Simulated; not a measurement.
# La2Rh2Li2, a composed functional: a self-consistent calculation at fixed positions

Program: an electronic-structure code (development build), plane waves with its own PAW datasets. The cell is a known structure type with other elements put in, at an estimated volume. It was generated, and needn't be a real material.

## Input

Lengths are in Å, energies in eV and positions fractional. Keys for the starting density, mixing and convergence are left out.

```yaml
crystal:
  lattice:
    - [4.252636, 0.0, 0.0]
    - [-2.126318, 3.682892, 0.0]
    - [-2.126318, 1.227627, 7.072676]
  atoms:
    - { symbol: La, position: [0.242, 0.758, 0.726] }
    - { symbol: La, position: [0.758, 0.242, 0.274] }
    - { symbol: Rh, position: [0.37, 0.63, 0.11] }
    - { symbol: Rh, position: [0.63, 0.37, 0.89] }
    - { symbol: Li, position: [0.122, 0.878, 0.366] }
    - { symbol: Li, position: [0.878, 0.122, 0.634] }
kpoints:
  mp_grid: { grid: [5, 5, 3], shift: [0.0, 0.0, 0.5] }
magnetization:
  spin_polarized: false
scf:
  occupations: { method: fermi_dirac }
  lower_state_search: "off"
hamiltonian:
  pseudopotentials: { kind: paw }
  xc: { exchange: { slater: 0.25, pbe: 0.75 }, correlation: pbesol }
basis:
  ecutwfc: 420
```

## Result

- Free energy: -25542.0371 eV per cell, -4257.0062 eV per atom (its zero depends on the PAW datasets)
- Energy extrapolated to zero smearing: -25541.9574 eV per cell
- Valence electrons: 62
- k-points at the start of the run: 24
- Spin: not polarised

Electrons near each atom are the smooth valence density's integral over a sphere (radii in Å: La 1.40, Rh 1.40, Li 1.40). The spheres may overlap, only waves up to 11 Å⁻¹ are summed, and the values aren't ionic charges.

| Atom | Electrons |
|---|---|
| La 1 | 8.68 |
| La 2 | 8.68 |
| Rh 3 | 16.42 |
| Rh 4 | 16.42 |
| Li 5 | 3.26 |
| Li 6 | 3.26 |

Long-wave Fourier components of the smooth valence density, as its integral over the cell times exp(-iG·r), in electrons:

| h k l | d, Å | Re | Im |
|---|---|---|---|
| 0 0 1 | 7.073 | 17.8 | 0.00 |
| 0 1 0 | 3.629 | -13.4 | 0.00 |
| 1 0 0 | 3.629 | -13.4 | 0.00 |
| 1 -1 -1 | 3.629 | -13.4 | 0.00 |
| 0 0 2 | 3.536 | -5.87 | 0.00 |
| 1 0 -1 | 3.479 | -11.3 | 0.00 |
| 0 1 1 | 3.479 | -11.3 | 0.00 |
| 1 -1 0 | 3.479 | -11.3 | 0.00 |
| 0 1 -1 | 3.025 | -17.0 | 0.00 |
| 1 0 1 | 3.025 | -17.0 | 0.00 |
| 1 -1 -2 | 3.025 | -17.0 | 0.00 |
| 1 0 -2 | 2.781 | 10.9 | 0.00 |
| 0 1 2 | 2.781 | 10.9 | 0.00 |
| 1 -1 1 | 2.781 | 10.9 | 0.00 |

This state isn't known to be the ground state.
